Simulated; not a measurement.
# Ca2Tl6, PBE: a self-consistent calculation at fixed positions

Program: an electronic-structure code (development build), plane waves with its own PAW datasets. The cell is strained, with displaced atoms. It was generated, and needn't be a real material.

## Input

Lengths are in Å, energies in eV and positions fractional. Keys for the starting density, mixing and convergence are left out.

```yaml
crystal:
  lattice:
    - [9.701614, 0.136142, -0.121743]
    - [0.068071, 4.862166, -0.022247]
    - [-0.060872, -0.022247, 4.839799]
  atoms:
    - { symbol: Ca, position: [0.996087, 0.99105, 0.978906] }
    - { symbol: Ca, position: [0.503795, 0.030733, 0.993076] }
    - { symbol: Tl, position: [0.997256, 0.496491, 0.515349] }
    - { symbol: Tl, position: [0.500629, 0.500194, 0.478146] }
    - { symbol: Tl, position: [0.247137, 0.006565, 0.514629] }
    - { symbol: Tl, position: [0.748428, 0.018524, 0.488257] }
    - { symbol: Tl, position: [0.249428, 0.490373, 0.006901] }
    - { symbol: Tl, position: [0.745875, 0.495389, 0.993066] }
kpoints:
  mp_grid: { grid: [2, 4, 4], shift: [0.5, 0.0, 0.5] }
magnetization:
  spin_polarized: false
scf:
  occupations: { method: fermi_dirac }
  lower_state_search: "off"
hamiltonian:
  pseudopotentials: { kind: paw }
  xc: pbe
basis:
  ecutwfc: 420
```

## Result

- Free energy: -72300.3590 eV per cell, -9037.5449 eV per atom (its zero depends on the PAW datasets)
- Energy extrapolated to zero smearing: -72300.2560 eV per cell
- Valence electrons: 98
- k-points at the start of the run: 16
- Spin: not polarised

Electrons near each atom are the smooth valence density's integral over a sphere (radii in Å: Ca 1.40, Tl 1.40). The spheres may overlap, only waves up to 11 Å⁻¹ are summed, and the values aren't ionic charges.

| Atom | Electrons |
|---|---|
| Ca 1 | 8.40 |
| Ca 2 | 8.41 |
| Tl 3 | 11.28 |
| Tl 4 | 11.28 |
| Tl 5 | 11.28 |
| Tl 6 | 11.30 |
| Tl 7 | 11.28 |
| Tl 8 | 11.29 |

Long-wave Fourier components of the smooth valence density, as its integral over the cell times exp(-iG·r), in electrons:

| h k l | d, Å | Re | Im |
|---|---|---|---|
| 1 0 0 | 9.697 | -0.17 | 0.70 |
| 0 1 0 | 4.861 | -4.96 | -3.69 |
| 2 0 0 | 4.848 | -4.82 | -0.87 |
| 0 0 1 | 4.838 | -4.69 | 1.11 |
| 1 1 0 | 4.395 | 0.85 | 1.69 |
| 1 0 -1 | 4.373 | -1.09 | -2.72 |
| 1 -1 0 | 4.298 | -0.02 | -1.49 |
| 1 0 1 | 4.287 | 0.31 | 2.96 |
| 2 1 0 | 3.481 | -3.76 | 0.77 |
| 2 0 -1 | 3.468 | -3.50 | -0.86 |
| 0 1 -1 | 3.444 | -3.63 | -1.70 |
| 0 1 1 | 3.414 | -3.65 | 1.38 |
| 2 -1 0 | 3.386 | -3.41 | -1.09 |
| 2 0 1 | 3.383 | -3.48 | 0.39 |

This state isn't known to be the ground state.
